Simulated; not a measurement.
# Ba2H2S6, PBE: a self-consistent calculation at fixed positions

Program: an electronic-structure code (development build), plane waves with its own PAW datasets. The cell is a known structure type with other elements put in, then strained and with its atoms displaced. It was generated, and needn't be a real material.

## Input

Lengths are in Å, energies in eV and positions fractional. Keys for the starting density, mixing and convergence are left out.

```yaml
crystal:
  lattice:
    - [3.281189, 5.580118, 0.001264]
    - [3.277422, -5.577902, -0.001102]
    - [-0.000134, -0.001153, -5.438983]
  atoms:
    - { symbol: Ba, position: [0.353994, 0.672362, 0.739057] }
    - { symbol: Ba, position: [0.643827, 0.312042, 0.263495] }
    - { symbol: H, position: [0.978958, 0.982892, 0.038403] }
    - { symbol: H, position: [0.009646, 0.009104, 0.479803] }
    - { symbol: S, position: [0.835211, 0.1659, 0.785321] }
    - { symbol: S, position: [0.184544, 0.836869, 0.256627] }
    - { symbol: S, position: [0.347632, 0.197177, 0.737752] }
    - { symbol: S, position: [0.690768, 0.844339, 0.231117] }
    - { symbol: S, position: [0.211775, 0.34071, 0.270658] }
    - { symbol: S, position: [0.821097, 0.655698, 0.761861] }
kpoints:
  mp_grid: { grid: [3, 3, 4], shift: [0.0, 0.0, 0.5] }
magnetization:
  spin_polarized: false
scf:
  occupations: { method: methfessel_paxton, width: 0.0401 }
  lower_state_search: "off"
hamiltonian:
  pseudopotentials: { kind: paw }
  xc: pbe
basis:
  ecutwfc: 420
```

## Result

- Free energy: -17343.4854 eV per cell, -1734.3485 eV per atom (its zero depends on the PAW datasets)
- Energy extrapolated to zero smearing: -17343.4855 eV per cell
- Valence electrons: 58
- k-points at the start of the run: 18
- Spin: not polarised

Electrons near each atom are the smooth valence density's integral over a sphere (radii in Å: Ba 1.40, H 0.66, S 1.32). The spheres may overlap, only waves up to 11 Å⁻¹ are summed, and the values aren't ionic charges.

| Atom | Electrons |
|---|---|
| Ba 1 | 7.39 |
| Ba 2 | 7.41 |
| H 3 | 0.43 |
| H 4 | 0.40 |
| S 5 | 5.01 |
| S 6 | 5.03 |
| S 7 | 5.03 |
| S 8 | 5.04 |
| S 9 | 5.05 |
| S 10 | 5.01 |

Long-wave Fourier components of the smooth valence density, as its integral over the cell times exp(-iG·r), in electrons:

| h k l | d, Å | Re | Im |
|---|---|---|---|
| 1 0 0 | 5.656 | -3.97 | -0.06 |
| 0 1 0 | 5.652 | -0.51 | -0.94 |
| 1 -1 0 | 5.579 | 1.38 | -0.10 |
| 0 0 1 | 5.439 | -0.31 | -0.35 |
| 1 0 -1 | 3.921 | -0.27 | 2.16 |
| 1 0 1 | 3.920 | 1.91 | 2.36 |
| 0 1 1 | 3.920 | -1.66 | -1.11 |
| 0 1 -1 | 3.919 | 3.46 | 2.35 |
| 1 -1 -1 | 3.895 | 3.31 | 0.97 |
| 1 -1 1 | 3.894 | -3.46 | 0.84 |
| 1 1 0 | 3.279 | 3.22 | 2.13 |
| 2 -1 0 | 3.236 | 2.54 | -0.06 |
| 1 -2 0 | 3.234 | 2.79 | 1.08 |
| 2 0 0 | 2.828 | -9.17 | 1.76 |

This state isn't known to be the ground state.
